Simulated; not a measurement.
# Rh3Mo3Au3, PBE: a self-consistent calculation at fixed positions

Program: an electronic-structure code (development build), plane waves with its own PAW datasets. The cell is a known structure type with other elements put in, then strained and with its atoms displaced. It was generated, and needn't be a real material.

## Input

Lengths are in Å, energies in eV and positions fractional. Keys for the starting density, mixing and convergence are left out.

```yaml
crystal:
  lattice:
    - [6.425898, -0.033025, 0.036519]
    - [-3.24155, 5.590629, -0.010611]
    - [0.021269, 0.005144, 3.708332]
  atoms:
    - { symbol: Rh, position: [0.243791, 0.009699, 0.994146] }
    - { symbol: Rh, position: [0.732408, 0.769896, 0.977674] }
    - { symbol: Rh, position: [0.958072, 0.261259, 0.983827] }
    - { symbol: Mo, position: [0.582649, 0.976201, 0.552861] }
    - { symbol: Mo, position: [0.417596, 0.390242, 0.513535] }
    - { symbol: Mo, position: [0.023237, 0.624107, 0.475276] }
    - { symbol: Au, position: [0.022472, 0.027469, 0.544145] }
    - { symbol: Au, position: [0.348212, 0.661738, 0.014612] }
    - { symbol: Au, position: [0.661663, 0.328278, 0.056789] }
kpoints:
  mp_grid: { grid: [3, 3, 5], shift: [0.5, 0.5, 0.0] }
magnetization:
  spin_polarized: false
scf:
  occupations: { method: fermi_dirac }
  lower_state_search: "off"
hamiltonian:
  pseudopotentials: { kind: paw }
  xc: pbe
basis:
  ecutwfc: 420
```

## Result

- Free energy: -73514.0928 eV per cell, -8168.2325 eV per atom (its zero depends on the PAW datasets)
- Energy extrapolated to zero smearing: -73513.9384 eV per cell
- Valence electrons: 150
- k-points at the start of the run: 23
- Spin: not polarised

Electrons near each atom are the smooth valence density's integral over a sphere (radii in Å: Rh 1.40, Mo 1.40, Au 1.40). The spheres may overlap, only waves up to 11 Å⁻¹ are summed, and the values aren't ionic charges.

| Atom | Electrons |
|---|---|
| Rh 1 | 16.91 |
| Rh 2 | 16.95 |
| Rh 3 | 16.98 |
| Mo 4 | 12.77 |
| Mo 5 | 12.78 |
| Mo 6 | 12.59 |
| Au 7 | 18.86 |
| Au 8 | 18.68 |
| Au 9 | 18.73 |

Long-wave Fourier components of the smooth valence density, as its integral over the cell times exp(-iG·r), in electrons:

| h k l | d, Å | Re | Im |
|---|---|---|---|
| 1 -1 0 | 5.592 | 5.75 | 2.46 |
| 0 1 0 | 5.574 | 9.55 | -1.79 |
| 1 0 0 | 5.542 | 2.62 | 0.34 |
| 0 0 1 | 3.708 | 23.1 | 3.58 |
| 1 -2 0 | 3.231 | 22.4 | -5.64 |
| 2 -1 0 | 3.213 | 3.25 | 0.57 |
| 1 1 0 | 3.203 | 17.2 | -8.86 |
| 1 -1 1 | 3.103 | -15.3 | 10.8 |
| 1 0 1 | 3.098 | -8.24 | 8.38 |
| 0 1 1 | 3.091 | -8.79 | 9.09 |
| 0 1 -1 | 3.083 | -5.42 | -9.38 |
| 1 -1 -1 | 3.078 | -3.30 | -2.38 |
| 1 0 -1 | 3.066 | -9.30 | 2.49 |
| 2 -2 0 | 2.796 | -0.57 | -3.91 |

This state isn't known to be the ground state.
